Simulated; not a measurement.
# VN, a composed functional: a self-consistent calculation at fixed positions

Program: an electronic-structure code (development build), plane waves with its own PAW datasets. The cell is a known structure type with other elements put in, at an estimated volume. It was generated, and needn't be a real material.

## Input

Lengths are in Å, energies in eV and positions fractional. Keys for the starting density, mixing and convergence are left out.

```yaml
crystal:
  lattice:
    - [0.0, 2.094229, 2.094229]
    - [2.094229, 0.0, 2.094229]
    - [2.094229, 2.094229, 0.0]
  atoms:
    - { symbol: V, position: [0.0, 0.0, 0.0], spin: 2.0 }
    - { symbol: "N", position: [0.5, 0.5, 0.5], spin: 0.0 }
kpoints:
  mp_grid: { grid: [7, 7, 7], shift: [0, 0, 0] }
magnetization:
  spin_polarized: true
scf:
  occupations: { method: fermi_dirac }
hamiltonian:
  pseudopotentials: { kind: paw }
  xc: { exchange: pbe, correlation: pbe, exx: { coeff: 0.145 } }
basis:
  ecutwfc: 420
```

## Result

- Free energy: -3297.5135 eV per cell, -1648.7568 eV per atom (its zero depends on the PAW datasets)
- Energy extrapolated to zero smearing: -3297.5054 eV per cell
- Valence electrons: 18
- k-points at the start of the run: 20
- Spin: collinear
- Total spin moment of the cell: about 1.4 μB

Electrons near each atom are the smooth valence density's integral over a sphere (radii in Å: V 1.40, N 1.02). The spheres may overlap, only waves up to 11 Å⁻¹ are summed, and the values aren't ionic charges. The spin moments are the program's own, from other spheres that don't overlap.

| Atom | Electrons | Spin moment, μB |
|---|---|---|
| V 1 | 12.82 | 1.14 |
| N 2 | 5.05 | -0.01 |

Long-wave Fourier components of the smooth valence density, as its integral over the cell times exp(-iG·r), in electrons:

| h k l | d, Å | Re | Im |
|---|---|---|---|
| 0 0 1 | 2.418 | 4.18 | 0.00 |
| 0 1 0 | 2.418 | 4.18 | 0.00 |
| 1 0 0 | 2.418 | 4.18 | 0.00 |
| 1 1 1 | 2.418 | 4.18 | 0.00 |
| 0 1 1 | 2.094 | 8.32 | 0.00 |
| 1 0 1 | 2.094 | 8.21 | 0.00 |
| 1 1 0 | 2.094 | 8.21 | 0.00 |
| 1 2 1 | 1.481 | 4.64 | 0.00 |
| 2 1 1 | 1.481 | 4.61 | 0.00 |
| 0 1 -1 | 1.481 | 4.61 | 0.00 |
| 1 0 -1 | 1.481 | 4.64 | 0.00 |
| 1 1 2 | 1.481 | 4.64 | 0.00 |
| 1 -1 0 | 1.481 | 4.64 | 0.00 |
| 0 1 2 | 1.263 | 2.10 | 0.00 |

This state isn't known to be the ground state.
